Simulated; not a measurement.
# SmLaSe2, a composed functional: a self-consistent calculation at fixed positions

Program: an electronic-structure code (development build), plane waves with its own PAW datasets. The cell is a known structure type with other elements put in, then strained and with its atoms displaced. It was generated, and needn't be a real material.

## Input

Lengths are in Å, energies in eV and positions fractional. Keys for the starting density, mixing and convergence are left out.

```yaml
crystal:
  lattice:
    - [2.048238, 3.601759, -0.015091]
    - [-2.009575, 3.579437, 0.008491]
    - [-0.054422, -2.40044, 7.246512]
  atoms:
    - { symbol: Sm, position: [0.994206, 0.002941, 0.99882] }
    - { symbol: La, position: [0.509414, 0.488889, 0.502412] }
    - { symbol: Se, position: [0.244015, 0.240138, 0.717057] }
    - { symbol: Se, position: [0.747364, 0.755103, 0.270662] }
kpoints:
  mp_grid: { grid: [5, 5, 3], shift: [0.0, 0.5, 0.0] }
magnetization:
  spin_polarized: false
scf:
  occupations: { method: fermi_dirac }
  lower_state_search: "off"
hamiltonian:
  pseudopotentials: { kind: paw }
  xc: { exchange: pbe, correlation: pbe }
basis:
  ecutwfc: 420
```

## Result

- Free energy: -25435.5913 eV per cell, -6358.8978 eV per atom (its zero depends on the PAW datasets)
- Energy extrapolated to zero smearing: -25435.1639 eV per cell
- Valence electrons: 59
- k-points at the start of the run: 38
- Spin: not polarised

Electrons near each atom are the smooth valence density's integral over a sphere (radii in Å: Sm 1.40, La 1.40, Se 1.40). The spheres may overlap, only waves up to 11 Å⁻¹ are summed, and the values aren't ionic charges.

| Atom | Electrons |
|---|---|
| Sm 1 | 13.71 |
| La 2 | 8.35 |
| Se 3 | 15.23 |
| Se 4 | 15.20 |

Long-wave Fourier components of the smooth valence density, as its integral over the cell times exp(-iG·r), in electrons:

| h k l | d, Å | Re | Im |
|---|---|---|---|
| 0 0 1 | 7.244 | 0.05 | 0.04 |
| 0 0 2 | 3.622 | -7.43 | -1.79 |
| 1 1 -1 | 3.543 | 7.52 | -0.02 |
| 1 0 0 | 3.497 | 5.08 | 0.68 |
| 0 1 0 | 3.476 | 5.96 | -0.52 |
| 1 1 0 | 3.407 | -8.91 | -0.77 |
| 1 0 -1 | 3.385 | -8.70 | 0.34 |
| 0 1 -1 | 3.337 | -8.84 | 0.71 |
| 1 1 -2 | 2.998 | 33.7 | -0.55 |
| 0 1 1 | 2.964 | 33.7 | 1.26 |
| 1 0 1 | 2.957 | 33.7 | 1.48 |
| 1 1 1 | 2.766 | 9.19 | 0.59 |
| 1 0 -2 | 2.764 | 11.2 | -0.05 |
| 0 1 -2 | 2.721 | 10.4 | -0.96 |

This state isn't known to be the ground state.
